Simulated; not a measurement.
# Ce3Tl, LDA +U: a self-consistent calculation at fixed positions

Program: an electronic-structure code (development build), plane waves with its own PAW datasets. The cell is strained, with displaced atoms. It was generated, and needn't be a real material.

## Input

Lengths are in Å, energies in eV and positions fractional. Keys for the starting density, mixing and convergence are left out.

```yaml
crystal:
  lattice:
    - [5.098153, -0.005917, 0.004844]
    - [-0.005917, 5.098948, 0.003876]
    - [0.004844, 0.003876, 5.093087]
  atoms:
    - { symbol: Ce, position: [0.953126, 0.545985, 0.520392] }
    - { symbol: Ce, position: [0.50674, 0.97213, 0.503123] }
    - { symbol: Ce, position: [0.4772, 0.507522, 0.015541] }
    - { symbol: Tl, position: [0.017408, 0.003897, 0.965008] }
kpoints:
  mp_grid: { grid: [4, 4, 4], shift: [0.0, 0.0, 0.0] }
magnetization:
  spin_polarized: false
scf:
  occupations: { method: fermi_dirac }
hamiltonian:
  pseudopotentials: { kind: paw }
  xc: lda
  hubbard:
    projectors: all-electron-ortho-atomic
    sites: [{ species: Ce, l: f, u_eff: 5.55 }]
basis:
  ecutwfc: 420
```

## Result

- Free energy: -30332.6537 eV per cell, -7583.1634 eV per atom (its zero depends on the PAW datasets)
- Energy extrapolated to zero smearing: -30332.4969 eV per cell
- Valence electrons: 49
- k-points at the start of the run: 36
- Spin: not polarised

Electrons near each atom are the smooth valence density's integral over a sphere (radii in Å: Ce 1.40, Tl 1.40). The spheres may overlap, only waves up to 11 Å⁻¹ are summed, and the values aren't ionic charges.

| Atom | Electrons |
|---|---|
| Ce 1 | 9.35 |
| Ce 2 | 9.35 |
| Ce 3 | 9.31 |
| Tl 4 | 11.35 |

Eigenvalues of the Hubbard occupation matrices (for one spin):

- Ce 1 4f: 0.00 0.00 0.00 0.01 0.01 0.01 0.44
- Ce 2 4f: 0.00 0.00 0.00 0.01 0.01 0.01 0.44
- Ce 3 4f: 0.00 0.00 0.00 0.01 0.01 0.01 0.44

Long-wave Fourier components of the smooth valence density, as the integral over the cell of the density times exp(-iG·r), in electrons:

| h k l | d, Å | Re | Im |
|---|---|---|---|
| 0 1 0 | 5.099 | 2.19 | 3.99 |
| 1 0 0 | 5.098 | 1.64 | 0.47 |
| 0 0 1 | 5.093 | 1.75 | 2.67 |
| 1 -1 0 | 3.609 | 3.41 | -1.54 |
| 1 0 1 | 3.607 | 2.42 | -0.72 |
| 0 1 1 | 3.606 | 1.86 | -0.88 |
| 1 1 0 | 3.601 | 2.33 | -1.38 |
| 0 1 -1 | 3.601 | 2.21 | -4.41 |
| 1 0 -1 | 3.600 | 2.66 | -6.63 |
| 1 -1 1 | 2.945 | 19.1 | 2.20 |
| 1 -1 -1 | 2.945 | 18.1 | 1.20 |
| 1 1 1 | 2.944 | 19.7 | 0.54 |
| 1 1 -1 | 2.937 | 19.2 | -0.24 |
| 0 2 0 | 2.550 | 14.5 | -1.33 |

This state isn't known to be the ground state. Spin polarisation was switched off, and a magnetic state may lie much lower.
